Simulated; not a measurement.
# Ba2NiMoF6, r2SCAN +U: a self-consistent calculation at fixed positions

Program: an electronic-structure code (development build), plane waves with its own PAW datasets. The cell is disordered. It was generated, and needn't be a real material.

## Input

Lengths are in Å, energies in eV and positions fractional. Keys for the starting density, mixing and convergence are left out.

```yaml
crystal:
  lattice:
    - [5.376614, -0.153681, 0.025354]
    - [-0.793069, 5.59547, 0.188667]
    - [0.559606, -0.151817, 5.090094]
  atoms:
    - { symbol: Ba, position: [0.006571, 0.482827, 0.969154] }
    - { symbol: Ba, position: [0.437197, 0.052105, 0.030114] }
    - { symbol: Ni, position: [0.108259, 0.249895, 0.456147] }
    - { symbol: Mo, position: [0.725716, 0.770005, 0.594252] }
    - { symbol: F, position: [0.663844, 0.292347, 0.473614] }
    - { symbol: F, position: [0.345364, 0.637451, 0.282879] }
    - { symbol: F, position: [0.367677, 0.524959, 0.569181] }
    - { symbol: F, position: [0.005899, 0.85597, 0.260773] }
    - { symbol: F, position: [0.216533, 0.830589, 0.469112] }
    - { symbol: F, position: [0.087486, 0.975933, 0.711201] }
kpoints:
  mp_grid: { grid: [4, 3, 4], shift: [0.0, 0.5, 0.5] }
magnetization:
  spin_polarized: false
scf:
  occupations: { method: fermi_dirac, width: 0.0241 }
  lower_state_search: "off"
hamiltonian:
  pseudopotentials: { kind: paw }
  xc: r2scan
  hubbard:
    projectors: all-electron-ortho-atomic
    sites:
      - { species: Mo, l: d, u_eff: 2.83 }
      - { species: Ni, l: d, u_eff: 5.13 }
basis:
  ecutwfc: 500
```

## Result

- Free energy: -27584.4484 eV per cell, -2758.4448 eV per atom (its zero depends on the PAW datasets)
- Energy extrapolated to zero smearing: -27584.4447 eV per cell
- Valence electrons: 94
- k-points at the start of the run: 24
- Spin: not polarised

Electrons near each atom are the smooth valence density's integral over a sphere (radii in Å: Ba 1.40, Ni 1.38, Mo 1.40, F 0.96). The spheres may overlap, only waves up to 11 Å⁻¹ are summed, and the values aren't ionic charges.

| Atom | Electrons |
|---|---|
| Ba 1 | 7.43 |
| Ba 2 | 7.41 |
| Ni 3 | 17.56 |
| Mo 4 | 12.34 |
| F 5 | 6.66 |
| F 6 | 6.81 |
| F 7 | 6.83 |
| F 8 | 6.83 |
| F 9 | 6.86 |
| F 10 | 6.79 |

Eigenvalues of the Hubbard occupation matrices (for one spin):

- Ni 3 3d: 0.80 0.93 0.96 0.97 0.98
- Mo 4 4d: 0.08 0.12 0.36 0.96 0.97

Long-wave Fourier components of the smooth valence density, as its integral over the cell times exp(-iG·r), in electrons:

| h k l | d, Å | Re | Im |
|---|---|---|---|
| 0 1 0 | 5.574 | 2.27 | 3.44 |
| 1 0 0 | 5.267 | 13.4 | -16.5 |
| 0 0 1 | 5.089 | -33.9 | -4.35 |
| 1 -1 0 | 4.197 | 11.1 | 5.59 |
| 1 0 1 | 3.889 | -13.8 | 4.38 |
| 0 1 1 | 3.773 | 0.48 | 5.16 |
| 0 1 -1 | 3.743 | 3.64 | 1.39 |
| 1 1 0 | 3.542 | 3.53 | -5.86 |
| 1 0 -1 | 3.467 | 3.19 | 7.62 |
| 1 -1 1 | 3.382 | -16.1 | -4.16 |
| 1 -1 -1 | 3.110 | -18.6 | -17.2 |
| 1 1 1 | 3.026 | -6.19 | 1.00 |
| 1 1 -1 | 2.802 | -10.2 | 12.7 |
| 0 2 0 | 2.787 | -14.4 | 7.66 |

This state isn't known to be the ground state.
